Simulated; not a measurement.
# CdCl2, a composed functional: a self-consistent calculation at fixed positions

Program: an electronic-structure code (development build), plane waves with its own PAW datasets. The cell is a known structure type with other elements put in, then strained and with its atoms displaced. It was generated, and needn't be a real material.

## Input

Lengths are in Å, energies in eV and positions fractional. Keys for the starting density, mixing and convergence are left out.

```yaml
crystal:
  lattice:
    - [3.977758, -0.024272, -0.078459]
    - [-2.009899, 3.388861, 0.0623]
    - [-2.118993, 1.17951, 6.33759]
  atoms:
    - { symbol: Cd, position: [0.01381, 0.927857, 0.997785] }
    - { symbol: Cl, position: [0.249676, 0.819481, 0.741498] }
    - { symbol: Cl, position: [0.724261, 0.239204, 0.165437] }
kpoints:
  mp_grid: { grid: [5, 5, 3], shift: [0.0, 0.5, 0.5] }
magnetization:
  spin_polarized: false
scf:
  occupations: { method: fermi_dirac }
  lower_state_search: "off"
hamiltonian:
  pseudopotentials: { kind: paw }
  xc: { exchange: b88, correlation: lyp }
basis:
  ecutwfc: 420
```

## Result

- Free energy: -10441.9763 eV per cell, -3480.6588 eV per atom (its zero depends on the PAW datasets)
- Energy extrapolated to zero smearing: -10441.9763 eV per cell
- Valence electrons: 34
- k-points at the start of the run: 38
- Spin: not polarised

Electrons near each atom are the smooth valence density's integral over a sphere (radii in Å: Cd 1.40, Cl 1.28). The spheres may overlap, only waves up to 11 Å⁻¹ are summed, and the values aren't ionic charges.

| Atom | Electrons |
|---|---|
| Cd 1 | 18.72 |
| Cl 2 | 6.21 |
| Cl 3 | 6.31 |

Long-wave Fourier components of the smooth valence density, as its integral over the cell times exp(-iG·r), in electrons:

| h k l | d, Å | Re | Im |
|---|---|---|---|
| 0 0 1 | 6.287 | 20.5 | 1.18 |
| 1 -1 -1 | 3.412 | 8.97 | -7.52 |
| 1 0 0 | 3.338 | 13.6 | -1.29 |
| 0 1 0 | 3.316 | 14.8 | 5.86 |
| 1 0 -1 | 3.233 | 6.45 | 0.18 |
| 1 -1 0 | 3.193 | 4.65 | -9.20 |
| 0 1 1 | 3.192 | 5.76 | 5.58 |
| 0 0 2 | 3.143 | 8.37 | -3.24 |
| 1 -1 -2 | 2.836 | 15.8 | -8.53 |
| 0 1 -1 | 2.728 | 16.8 | 2.61 |
| 1 0 1 | 2.727 | 17.9 | 1.16 |
| 1 0 -2 | 2.563 | 9.98 | -0.32 |
| 0 1 2 | 2.532 | 7.20 | 4.12 |
| 1 -1 1 | 2.493 | 9.73 | -6.12 |

This state isn't known to be the ground state.
